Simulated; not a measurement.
# SnTl2Cl6, r2SCAN: a self-consistent calculation at fixed positions

Program: an electronic-structure code (development build), plane waves with its own PAW datasets. The cell is strained, with displaced atoms. It was generated, and needn't be a real material.

## Input

Lengths are in Å, energies in eV and positions fractional. Keys for the starting density, mixing and convergence are left out.

```yaml
crystal:
  lattice:
    - [0.001287, 4.983301, 4.983322]
    - [4.97783, -0.001375, 4.985984]
    - [4.978255, 4.986389, -0.001801]
  atoms:
    - { symbol: Sn, position: [0.982743, 0.029682, 0.998239] }
    - { symbol: Tl, position: [0.234676, 0.268047, 0.240181] }
    - { symbol: Tl, position: [0.756735, 0.720035, 0.746335] }
    - { symbol: Cl, position: [0.707333, 0.244792, 0.242546] }
    - { symbol: Cl, position: [0.225054, 0.754753, 0.255665] }
    - { symbol: Cl, position: [0.2439, 0.744946, 0.736002] }
    - { symbol: Cl, position: [0.740125, 0.255894, 0.755778] }
    - { symbol: Cl, position: [0.209769, 0.268552, 0.748027] }
    - { symbol: Cl, position: [0.778516, 0.787988, 0.21238] }
kpoints:
  mp_grid: { grid: [3, 3, 3], shift: [0.0, 0.0, 0.0] }
magnetization:
  spin_polarized: false
scf:
  occupations: { method: fermi_dirac, width: 0.1475 }
  lower_state_search: "off"
hamiltonian:
  pseudopotentials: { kind: paw }
  xc: r2scan
basis:
  ecutwfc: 500
```

## Result

- Free energy: -35467.2635 eV per cell, -3940.8071 eV per atom (its zero depends on the PAW datasets)
- Energy extrapolated to zero smearing: -35467.2635 eV per cell
- Valence electrons: 82
- k-points at the start of the run: 14
- Spin: not polarised

Electrons near each atom are the smooth valence density's integral over a sphere (radii in Å: Sn 1.40, Tl 1.40, Cl 1.28). The spheres may overlap, only waves up to 11 Å⁻¹ are summed, and the values aren't ionic charges.

| Atom | Electrons |
|---|---|
| Sn 1 | 12.45 |
| Tl 2 | 11.08 |
| Tl 3 | 11.09 |
| Cl 4 | 6.29 |
| Cl 5 | 6.21 |
| Cl 6 | 6.18 |
| Cl 7 | 6.25 |
| Cl 8 | 6.26 |
| Cl 9 | 6.34 |

Long-wave Fourier components of the smooth valence density, as its integral over the cell times exp(-iG·r), in electrons:

| h k l | d, Å | Re | Im |
|---|---|---|---|
| 0 0 1 | 5.756 | 13.0 | 0.35 |
| 0 1 0 | 5.755 | 8.84 | -2.24 |
| 1 1 1 | 5.753 | 16.4 | -0.23 |
| 1 0 0 | 5.751 | 14.6 | 1.22 |
| 1 1 0 | 4.986 | 2.42 | 2.19 |
| 1 0 1 | 4.986 | 1.52 | 3.25 |
| 0 1 1 | 4.977 | 1.97 | -5.92 |
| 0 1 -1 | 3.527 | 16.5 | 0.33 |
| 2 1 1 | 3.524 | 16.3 | 4.40 |
| 1 1 2 | 3.523 | 16.6 | 0.04 |
| 1 2 1 | 3.523 | 16.4 | -0.78 |
| 1 0 -1 | 3.522 | 16.9 | 1.87 |
| 1 -1 0 | 3.522 | 15.5 | 2.04 |
| 1 0 2 | 3.007 | 6.70 | 1.05 |

This state isn't known to be the ground state.
